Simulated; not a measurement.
# Mo2S4, PBE: a self-consistent calculation at fixed positions

Program: an electronic-structure code (development build), plane waves with its own PAW datasets. The cell is strained, with displaced atoms. It was generated, and needn't be a real material.

## Input

Lengths are in Å, energies in eV and positions fractional. Keys for the starting density, mixing and convergence are left out.

```yaml
crystal:
  lattice:
    - [1.544656, 2.732758, -0.07298]
    - [-1.591903, 2.760036, -0.103491]
    - [0.118656, -0.396225, 11.781875]
  atoms:
    - { symbol: Mo, position: [0.346209, 0.329948, 0.244222], spin: 2, spin_axis: [0.54387, 0.50057, 0.67353] }
    - { symbol: Mo, position: [0.607797, 0.710218, 0.759521], spin: 2, spin_axis: [-0.12779, 0.11136, -0.98553] }
    - { symbol: S, position: [0.32186, 0.332942, 0.626087] }
    - { symbol: S, position: [0.675595, 0.649445, 0.12429] }
    - { symbol: S, position: [0.326446, 0.324381, 0.862116] }
    - { symbol: S, position: [0.630498, 0.606563, 0.374785] }
kpoints:
  mp_grid: { grid: [7, 7, 2], shift: [0.5, 0.5, 0.0] }
magnetization:
  noncollinear: true
  spin_orbit: false
scf:
  occupations: { method: fermi_dirac }
hamiltonian:
  pseudopotentials: { kind: paw }
  xc: pbe
basis:
  ecutwfc: 420
```

## Result

- Free energy: -13522.3279 eV per cell, -2253.7213 eV per atom (its zero depends on the PAW datasets)
- Energy extrapolated to zero smearing: -13522.3155 eV per cell
- Valence electrons: 52
- k-points at the start of the run: 50
- Spin: spinor wavefunctions, with every site's spin moment under 0.01 μB

Electrons near each atom are the smooth valence density's integral over a sphere (radii in Å: Mo 1.40, S 1.32). The spheres may overlap, only waves up to 11 Å⁻¹ are summed, and the values aren't ionic charges.

| Atom | Electrons |
|---|---|
| Mo 1 | 13.32 |
| Mo 2 | 13.57 |
| S 3 | 5.49 |
| S 4 | 5.70 |
| S 5 | 6.12 |
| S 6 | 5.63 |

Long-wave Fourier components of the smooth valence density, as its integral over the cell times exp(-iG·r), in electrons:

| h k l | d, Å | Re | Im |
|---|---|---|---|
| 0 0 1 | 11.761 | 1.00 | 0.34 |
| 0 0 2 | 5.881 | -24.1 | 0.50 |
| 0 0 3 | 3.921 | -3.22 | -0.68 |
| 0 0 4 | 2.940 | 4.97 | -1.48 |
| 1 1 0 | 2.742 | -9.49 | -0.68 |
| 0 1 0 | 2.741 | -10.3 | -0.08 |
| 1 1 -1 | 2.709 | -8.01 | 0.99 |
| 1 0 0 | 2.703 | -13.7 | -1.71 |
| 0 1 -1 | 2.699 | 7.86 | -1.69 |
| 1 0 -1 | 2.644 | 4.46 | 1.55 |
| 0 1 1 | 2.641 | -7.43 | 2.64 |
| 1 1 1 | 2.632 | 5.77 | -1.13 |
| 1 0 1 | 2.625 | -4.74 | -0.76 |
| 1 1 -2 | 2.550 | 4.32 | -1.06 |

This state isn't known to be the ground state.
